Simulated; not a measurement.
# Si4Mo4Pr2C2, a composed functional: a self-consistent calculation at fixed positions

Program: an electronic-structure code (development build), plane waves with its own PAW datasets. The cell is disordered. It was generated, and needn't be a real material.

## Input

Lengths are in Å, energies in eV and positions fractional. Keys for the starting density, mixing and convergence are left out.

```yaml
crystal:
  lattice:
    - [6.171835, 0.14986, -0.585091]
    - [0.109007, 6.338712, 1.102261]
    - [-0.548307, 0.864468, 5.422525]
  atoms:
    - { symbol: Si, position: [0.267152, 0.386822, 0.22622] }
    - { symbol: Si, position: [0.693175, 0.892385, 0.310143] }
    - { symbol: Si, position: [0.22156, 0.498655, 0.702188] }
    - { symbol: Si, position: [0.573874, 0.498787, 0.804098] }
    - { symbol: Mo, position: [0.019219, 0.083048, 0.407711] }
    - { symbol: Mo, position: [0.439964, 0.893543, 0.605515] }
    - { symbol: Mo, position: [0.663275, 0.445131, 0.28012] }
    - { symbol: Mo, position: [0.790322, 0.156161, 0.877349] }
    - { symbol: Pr, position: [0.940237, 0.705965, 0.893408] }
    - { symbol: Pr, position: [0.286319, 0.059425, 0.005456] }
    - { symbol: C, position: [0.976654, 0.714911, 0.366357] }
    - { symbol: C, position: [0.031697, 0.428799, 0.414784] }
kpoints:
  mp_grid: { grid: [3, 3, 4], shift: [0.5, 0.0, 0.0] }
magnetization:
  spin_polarized: false
scf:
  occupations: { method: methfessel_paxton, width: 0.1363 }
  lower_state_search: standard
hamiltonian:
  pseudopotentials: { kind: paw }
  xc: { exchange: r2scan, correlation: pbe }
basis:
  ecutwfc: 500
```

## Result

- Free energy: -36812.8703 eV per cell, -3067.7392 eV per atom (its zero depends on the PAW datasets)
- Energy extrapolated to zero smearing: -36812.8696 eV per cell
- Valence electrons: 106
- k-points at the start of the run: 19
- Spin: not polarised

Electrons near each atom are the smooth valence density's integral over a sphere (radii in Å: Si 1.40, Mo 1.40, Pr 1.40, C 1.06). The spheres may overlap, only waves up to 11 Å⁻¹ are summed, and the values aren't ionic charges.

| Atom | Electrons |
|---|---|
| Si 1 | 3.73 |
| Si 2 | 3.85 |
| Si 3 | 3.92 |
| Si 4 | 3.98 |
| Mo 5 | 12.73 |
| Mo 6 | 12.63 |
| Mo 7 | 12.54 |
| Mo 8 | 12.55 |
| Pr 9 | 10.68 |
| Pr 10 | 10.66 |
| C 11 | 3.69 |
| C 12 | 3.90 |

Long-wave Fourier components of the smooth valence density, as its integral over the cell times exp(-iG·r), in electrons:

| h k l | d, Å | Re | Im |
|---|---|---|---|
| 0 1 0 | 6.069 | 12.2 | -4.65 |
| 1 0 0 | 6.066 | 8.11 | 7.79 |
| 0 0 1 | 5.114 | -0.89 | -1.08 |
| 0 1 1 | 4.766 | -8.61 | 5.04 |
| 1 1 0 | 4.500 | 5.37 | -12.4 |
| 1 0 -1 | 4.381 | -1.07 | 7.92 |
| 1 -1 0 | 4.107 | -1.97 | -8.14 |
| 1 -1 -1 | 3.989 | 8.22 | 2.98 |
| 1 0 1 | 3.563 | 2.47 | 0.17 |
| 1 1 1 | 3.545 | -7.75 | 5.84 |
| 0 1 -1 | 3.395 | 5.96 | -12.9 |
| 1 1 -1 | 3.233 | 5.26 | 14.6 |
| 0 2 1 | 3.099 | -1.82 | -24.0 |
| 0 2 0 | 3.034 | 10.2 | -5.19 |

This state isn't known to be the ground state.
